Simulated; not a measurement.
# Si2O6Ba2Na2, a composed functional: a self-consistent calculation at fixed positions

Program: an electronic-structure code (development build), plane waves with its own PAW datasets. The cell is a known structure type with other elements put in, then strained and with its atoms displaced. It was generated, and needn't be a real material.

## Input

Lengths are in Å, energies in eV and positions fractional. Keys for the starting density, mixing and convergence are left out.

```yaml
crystal:
  lattice:
    - [4.960507, 2.87459, 0.04491]
    - [4.93754, -2.835103, 0.069369]
    - [0.921319, 0.030787, -6.210315]
  atoms:
    - { symbol: Si, position: [0.826994, 0.835198, 0.758614] }
    - { symbol: Si, position: [0.153916, 0.173831, 0.247417] }
    - { symbol: O, position: [0.702285, 0.709386, 0.672367] }
    - { symbol: O, position: [0.302857, 0.300794, 0.314723] }
    - { symbol: Ba, position: [0.174078, 0.164931, 0.750828] }
    - { symbol: Ba, position: [0.834533, 0.819828, 0.245987] }
    - { symbol: O, position: [0.681583, 0.115487, 0.795543] }
    - { symbol: O, position: [0.885958, 0.315292, 0.206626] }
    - { symbol: O, position: [0.305328, 0.8925, 0.211476] }
    - { symbol: O, position: [0.108506, 0.686724, 0.786279] }
    - { symbol: Na, position: [0.502262, 0.499071, 0.000628] }
    - { symbol: Na, position: [0.50395, 0.496376, 0.494281] }
kpoints:
  mp_grid: { grid: [4, 4, 3], shift: [0.5, 0.5, 0.5] }
magnetization:
  spin_polarized: false
scf:
  occupations: { method: fermi_dirac }
  lower_state_search: "off"
hamiltonian:
  pseudopotentials: { kind: paw }
  xc: { exchange: r2scan, correlation: pbe }
total_charge: -2
basis:
  ecutwfc: 500
```

## Result

- Free energy: -19579.4887 eV per cell, -1631.6241 eV per atom (its zero depends on the PAW datasets)
- Energy extrapolated to zero smearing: -19579.4634 eV per cell
- Valence electrons: 84
- k-points at the start of the run: 24
- Spin: not polarised

Electrons near each atom are the smooth valence density's integral over a sphere (radii in Å: Si 1.40, O 0.95, Ba 1.40, Na 1.40). The spheres may overlap, only waves up to 11 Å⁻¹ are summed, and the values aren't ionic charges.

| Atom | Electrons |
|---|---|
| Si 1 | 9.93 |
| Si 2 | 9.80 |
| O 3 | 6.06 |
| O 4 | 5.99 |
| Ba 5 | 7.60 |
| Ba 6 | 7.60 |
| O 7 | 6.06 |
| O 8 | 6.11 |
| O 9 | 6.06 |
| O 10 | 6.05 |
| Na 11 | 8.41 |
| Na 12 | 8.35 |

Long-wave Fourier components of the smooth valence density, as its integral over the cell times exp(-iG·r), in electrons:

| h k l | d, Å | Re | Im |
|---|---|---|---|
| 0 0 1 | 6.220 | 1.33 | -0.53 |
| 1 0 0 | 4.949 | -5.78 | 0.37 |
| 0 1 0 | 4.920 | -6.03 | -0.06 |
| 1 1 0 | 4.904 | 3.55 | 0.16 |
| 1 1 1 | 4.132 | -3.67 | -0.43 |
| 1 0 1 | 4.024 | -3.51 | -0.06 |
| 0 1 1 | 3.977 | -3.59 | 0.56 |
| 0 1 -1 | 3.750 | 8.00 | -1.33 |
| 1 0 -1 | 3.737 | 7.94 | 0.23 |
| 1 1 -1 | 3.620 | 13.0 | 0.77 |
| 0 0 2 | 3.110 | -17.7 | -0.05 |
| 1 -1 0 | 2.855 | 14.5 | -1.31 |
| 2 1 0 | 2.845 | -15.2 | -0.67 |
| 1 2 0 | 2.829 | -15.2 | -1.33 |

This state isn't known to be the ground state.
